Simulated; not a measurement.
# NaErO2, PBEsol with spin-orbit coupling: a self-consistent calculation at fixed positions

Program: an electronic-structure code (development build), plane waves with its own PAW datasets. The cell is strained, with displaced atoms. It was generated, and needn't be a real material.

## Input

Lengths are in Å, energies in eV and positions fractional. Keys for the starting density, mixing and convergence are left out.

```yaml
crystal:
  lattice:
    - [1.671368, 2.980811, -0.00775]
    - [-1.6703, 2.980194, 0.005754]
    - [-1.692728, 0.991306, 5.537863]
  atoms:
    - { symbol: Na, position: [0.492796, 0.001668, 0.498001] }
    - { symbol: Er, position: [0.964804, 0.050551, 0.989832], spin: 3, spin_axis: [0.48907, 0.87224, -0.00227] }
    - { symbol: O, position: [0.231879, 0.51116, 0.777638] }
    - { symbol: O, position: [0.699774, 0.550609, 0.201771] }
kpoints:
  mp_grid: { grid: [6, 7, 3], shift: [0.0, 0.0, 0.5] }
magnetization:
  noncollinear: true
  spin_orbit: true
scf:
  occupations: { method: fermi_dirac, width: 0.0503 }
hamiltonian:
  pseudopotentials: { kind: paw_fr }
  xc: pbesol
basis:
  ecutwfc: 420
```

## Result

- Free energy: -14590.5559 eV per cell, -3647.6390 eV per atom (its zero depends on the PAW datasets)
- Energy extrapolated to zero smearing: -14590.5545 eV per cell
- Valence electrons: 43
- k-points at the start of the run: 126
- Spin: spinor wavefunctions
- Total spin moment of the cell: about (1.2, 2.4, -0.1) μB

Electrons near each atom are the smooth valence density's integral over a sphere (radii in Å: Na 1.40, Er 1.40, O 0.95). The spheres may overlap, only waves up to 11 Å⁻¹ are summed, and the values aren't ionic charges. The spin moments are the program's own, under a smooth weight round each atom that overlaps its neighbours', so an atom can show some of a neighbour's spin and they needn't add up to the total.

| Atom | Electrons | Spin moment (x, y, z), μB |
|---|---|---|
| Na 1 | 8.36 | 0.00, 0.00, 0.00 |
| Er 2 | 20.13 | 1.15, 2.24, -0.14 |
| O 3 | 5.66 | 0.04, 0.09, -0.01 |
| O 4 | 5.65 | 0.05, 0.09, -0.01 |

Long-wave Fourier components of the smooth valence density, as its integral over the cell times exp(-iG·r), in electrons:

| h k l | d, Å | Re | Im |
|---|---|---|---|
| 0 0 1 | 5.531 | 13.5 | 1.28 |
| 1 1 0 | 2.934 | 7.33 | -1.60 |
| 0 1 1 | 2.874 | 6.00 | -3.40 |
| 1 0 0 | 2.868 | 6.23 | 2.58 |
| 1 1 1 | 2.804 | 11.8 | -0.87 |
| 0 0 2 | 2.766 | 12.5 | 0.93 |
| 1 0 -1 | 2.757 | 11.5 | 1.07 |
| 0 1 0 | 2.744 | 11.0 | -2.67 |
| 1 1 -1 | 2.421 | 25.6 | -2.15 |
| 0 1 2 | 2.392 | 25.0 | -2.66 |
| 1 0 1 | 2.377 | 24.3 | 5.70 |
| 1 1 2 | 2.217 | 2.63 | -0.44 |
| 1 0 -2 | 2.198 | 3.00 | 0.72 |
| 0 1 -1 | 2.183 | 2.37 | -3.41 |

This state isn't known to be the ground state. An open f shell has many self-consistent states, and a run often ends in a higher one.
